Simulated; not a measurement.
# SnBiCa3, HSE06: a self-consistent calculation at fixed positions

Program: an electronic-structure code (development build), plane waves with its own PAW datasets. The cell is a known structure type with other elements put in, at an estimated volume. It was generated, and needn't be a real material.

## Input

Lengths are in Å, energies in eV and positions fractional. Keys for the starting density, mixing and convergence are left out.

```yaml
crystal:
  lattice:
    - [5.180934, 0.0, 0.0]
    - [0.0, 5.180934, 0.0]
    - [0.0, 0.0, 5.180934]
  atoms:
    - { symbol: Sn, position: [0.5, 0.5, 0.5] }
    - { symbol: Bi, position: [0.0, 0.0, 0.0] }
    - { symbol: Ca, position: [0.0, 0.5, 0.5] }
    - { symbol: Ca, position: [0.5, 0.0, 0.5] }
    - { symbol: Ca, position: [0.5, 0.5, 0.0] }
kpoints:
  mp_grid: { grid: [2, 2, 2], shift: [0, 0, 0] }
magnetization:
  spin_polarized: false
scf:
  occupations: { method: fermi_dirac, width: 0.069 }
hamiltonian:
  pseudopotentials: { kind: paw }
  xc: hse06
basis:
  ecutwfc: 420
```

## Result

The hybrid ran on the mesh above. Its free energy and density were then corrected to a 4×4×4 mesh, by adding the change that a PBE run showed between the two meshes.

- Free energy: -23880.7173 eV per cell, -4776.1435 eV per atom (its zero depends on the PAW datasets)
- Valence electrons: 59
- k-points at the start of the run: 4
- Spin: not polarised

Electrons near each atom are the smooth valence density's integral over a sphere (radii in Å: Sn 1.40, Bi 1.40, Ca 1.40). The spheres may overlap, only waves up to 11 Å⁻¹ are summed, and the values aren't ionic charges.

| Atom | Electrons |
|---|---|
| Sn 1 | 13.01 |
| Bi 2 | 12.87 |
| Ca 3 | 8.67 |
| Ca 4 | 8.67 |
| Ca 5 | 8.67 |

Long-wave Fourier components of the smooth valence density, as its integral over the cell times exp(-iG·r), in electrons:

| h k l | d, Å | Re | Im |
|---|---|---|---|
| 0 0 1 | 5.181 | -7.54 | 0.00 |
| 0 1 0 | 5.181 | -7.54 | 0.00 |
| 1 0 0 | 5.181 | -7.54 | 0.00 |
| 0 1 1 | 3.663 | 12.9 | 0.00 |
| 0 1 -1 | 3.663 | 12.9 | 0.00 |
| 1 0 1 | 3.663 | 12.9 | 0.00 |
| 1 0 -1 | 3.663 | 12.9 | 0.00 |
| 1 1 0 | 3.663 | 12.9 | 0.00 |
| 1 -1 0 | 3.663 | 12.9 | 0.00 |
| 1 1 1 | 2.991 | 16.4 | 0.00 |
| 1 1 -1 | 2.991 | 16.4 | 0.00 |
| 1 -1 1 | 2.991 | 16.4 | 0.00 |
| 1 -1 -1 | 2.991 | 16.4 | 0.00 |
| 0 0 2 | 2.591 | 28.2 | 0.00 |

This state isn't known to be the ground state.
